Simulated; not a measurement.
# Rh8Ho4, BLYP: a self-consistent calculation at fixed positions

Program: an electronic-structure code (development build), plane waves with its own PAW datasets. The cell is a slab in vacuum. It was generated, and needn't be a real material.

## Input

Lengths are in Å, energies in eV and positions fractional. Keys for the starting density, mixing and convergence are left out.

```yaml
crystal:
  lattice:
    - [5.5746, 0.0, 0.0]
    - [-2.814625, -4.414679, 0.0]
    - [0.0, 0.0, 24.01408729]
  atoms:
    - { symbol: Rh, position: [0.924088, 0.616041, 0.46804667] }
    - { symbol: Rh, position: [0.274106, 0.265392, 0.64591336] }
    - { symbol: Rh, position: [0.742982, 0.28761, 0.37768819] }
    - { symbol: Rh, position: [0.104662, 0.940834, 0.56103294] }
    - { symbol: Rh, position: [0.425195, 0.090704, 0.46561526] }
    - { symbol: Rh, position: [0.777564, 0.783479, 0.6460411] }
    - { symbol: Rh, position: [0.922812, 0.104773, 0.47095167] }
    - { symbol: Rh, position: [0.284765, 0.79741, 0.64523208] }
    - { symbol: Ho, position: [0.077804, 0.953099, 0.3539589] }
    - { symbol: Ho, position: [0.43195, 0.613781, 0.53826301] }
    - { symbol: Ho, position: [0.400485, 0.601898, 0.40092824] }
    - { symbol: Ho, position: [0.782355, 0.290335, 0.57819447] }
kpoints:
  mp_grid: { grid: [4, 4, 1], shift: [0.0, 0.5, 0.0] }
magnetization:
  spin_polarized: false
scf:
  occupations: { method: fermi_dirac }
  lower_state_search: "off"
hamiltonian:
  pseudopotentials: { kind: paw }
  xc: blyp
efield:
  axis: 3
  dipole_correction: true
basis:
  ecutwfc: 420
```

## Result

- Free energy: -96697.5583 eV per cell, -8058.1299 eV per atom (its zero depends on the PAW datasets)
- Energy extrapolated to zero smearing: -96696.0545 eV per cell
- Valence electrons: 220
- k-points at the start of the run: 8
- Spin: not polarised

Electrons near each atom are the smooth valence density's integral over a sphere (radii in Å: Rh 1.40, Ho 1.40). The spheres may overlap, only waves up to 11 Å⁻¹ are summed, and the values aren't ionic charges.

| Atom | Electrons |
|---|---|
| Rh 1 | 16.43 |
| Rh 2 | 16.29 |
| Rh 3 | 16.23 |
| Rh 4 | 16.46 |
| Rh 5 | 16.38 |
| Rh 6 | 16.19 |
| Rh 7 | 16.35 |
| Rh 8 | 16.22 |
| Ho 9 | 18.98 |
| Ho 10 | 19.06 |
| Ho 11 | 19.03 |
| Ho 12 | 19.04 |

Long-wave Fourier components of the smooth valence density, as its integral over the cell times exp(-iG·r), in electrons:

| h k l | d, Å | Re | Im |
|---|---|---|---|
| 0 0 1 | 24.014 | -176 | 10.8 |
| 0 0 2 | 12.007 | 75.6 | -10.9 |
| 0 0 3 | 8.005 | 15.9 | 0.29 |
| 0 0 4 | 6.003 | -49.2 | 10.5 |
| 0 0 5 | 4.803 | 25.1 | -11.2 |
| 1 -1 0 | 4.727 | 8.52 | -10.6 |
| 1 0 0 | 4.700 | 9.08 | -9.81 |
| 1 -1 1 | 4.638 | -5.98 | 12.1 |
| 1 -1 -1 | 4.638 | 0.70 | 0.75 |
| 1 0 1 | 4.613 | 0.34 | -0.70 |
| 1 0 -1 | 4.613 | -12.5 | 10.2 |
| 0 1 0 | 4.415 | 12.8 | 7.25 |
| 1 -1 2 | 4.398 | -6.41 | -4.82 |
| 1 -1 -2 | 4.398 | -11.4 | 9.21 |

This state isn't known to be the ground state.
